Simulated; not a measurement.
# Na4Zr2Rb6, LDA: a self-consistent calculation at fixed positions

Program: an electronic-structure code (development build), plane waves with its own PAW datasets. The cell is a known structure type with other elements put in, at an estimated volume. It was generated, and needn't be a real material.

## Input

Lengths are in Å, energies in eV and positions fractional. Keys for the starting density, mixing and convergence are left out.

```yaml
crystal:
  lattice:
    - [7.664392, 0.0, 0.0]
    - [3.832196, -6.646162, 0.0]
    - [2.589712, 0.0, -7.602888]
  atoms:
    - { symbol: Na, position: [0.0, 0.0, 0.0] }
    - { symbol: Na, position: [0.1571, 0.6858, 0.5] }
    - { symbol: Na, position: [0.8429, 0.3142, 0.5] }
    - { symbol: Zr, position: [0.66845, 0.6631, 0.0] }
    - { symbol: Zr, position: [0.33155, 0.3369, 0.0] }
    - { symbol: Na, position: [0.5, 0.0, 0.5] }
    - { symbol: Rb, position: [0.92427, 0.6392, 0.22441] }
    - { symbol: Rb, position: [0.43653, 0.6392, 0.77559] }
    - { symbol: Rb, position: [0.07573, 0.3608, 0.77559] }
    - { symbol: Rb, position: [0.56347, 0.3608, 0.22441] }
    - { symbol: Rb, position: [0.28513, 0.0, 0.22275] }
    - { symbol: Rb, position: [0.71487, 0.0, 0.77725] }
kpoints:
  mp_grid: { grid: [3, 3, 3], shift: [0.0, 0.0, 0.5] }
magnetization:
  spin_polarized: false
scf:
  occupations: { method: fermi_dirac }
  lower_state_search: "off"
hamiltonian:
  pseudopotentials: { kind: paw }
  xc: lda
basis:
  ecutwfc: 420
```

## Result

- Free energy: -33031.6126 eV per cell, -2752.6344 eV per atom (its zero depends on the PAW datasets)
- Energy extrapolated to zero smearing: -33031.4152 eV per cell
- Valence electrons: 114
- k-points at the start of the run: 10
- Spin: not polarised

Electrons near each atom are the smooth valence density's integral over a sphere (radii in Å: Na 1.40, Zr 1.40, Rb 1.40). The spheres may overlap, only waves up to 11 Å⁻¹ are summed, and the values aren't ionic charges.

| Atom | Electrons |
|---|---|
| Na 1 | 8.29 |
| Na 2 | 8.29 |
| Na 3 | 8.29 |
| Zr 4 | 10.13 |
| Zr 5 | 10.13 |
| Na 6 | 8.29 |
| Rb 7 | 7.57 |
| Rb 8 | 7.57 |
| Rb 9 | 7.57 |
| Rb 10 | 7.57 |
| Rb 11 | 7.57 |
| Rb 12 | 7.57 |

Long-wave Fourier components of the smooth valence density, as its integral over the cell times exp(-iG·r), in electrons:

| h k l | d, Å | Re | Im |
|---|---|---|---|
| 0 0 1 | 7.603 | 12.1 | 0.00 |
| 0 1 0 | 6.646 | -4.85 | 0.00 |
| 1 0 0 | 6.368 | -4.58 | 0.00 |
| 1 1 0 | 6.368 | -4.58 | 0.00 |
| 1 0 1 | 5.748 | -4.67 | 0.00 |
| 1 1 1 | 5.748 | -4.67 | 0.00 |
| 0 1 1 | 5.004 | -3.77 | 0.00 |
| 0 1 -1 | 5.004 | -3.77 | 0.00 |
| 1 0 -1 | 4.317 | -0.38 | 0.00 |
| 1 1 -1 | 4.317 | -0.38 | 0.00 |
| 0 0 2 | 3.801 | 13.8 | 0.00 |
| 2 1 1 | 3.782 | -1.71 | 0.00 |
| 1 2 0 | 3.781 | -0.87 | 0.00 |
| 1 -1 0 | 3.781 | -0.87 | 0.00 |

This state isn't known to be the ground state.
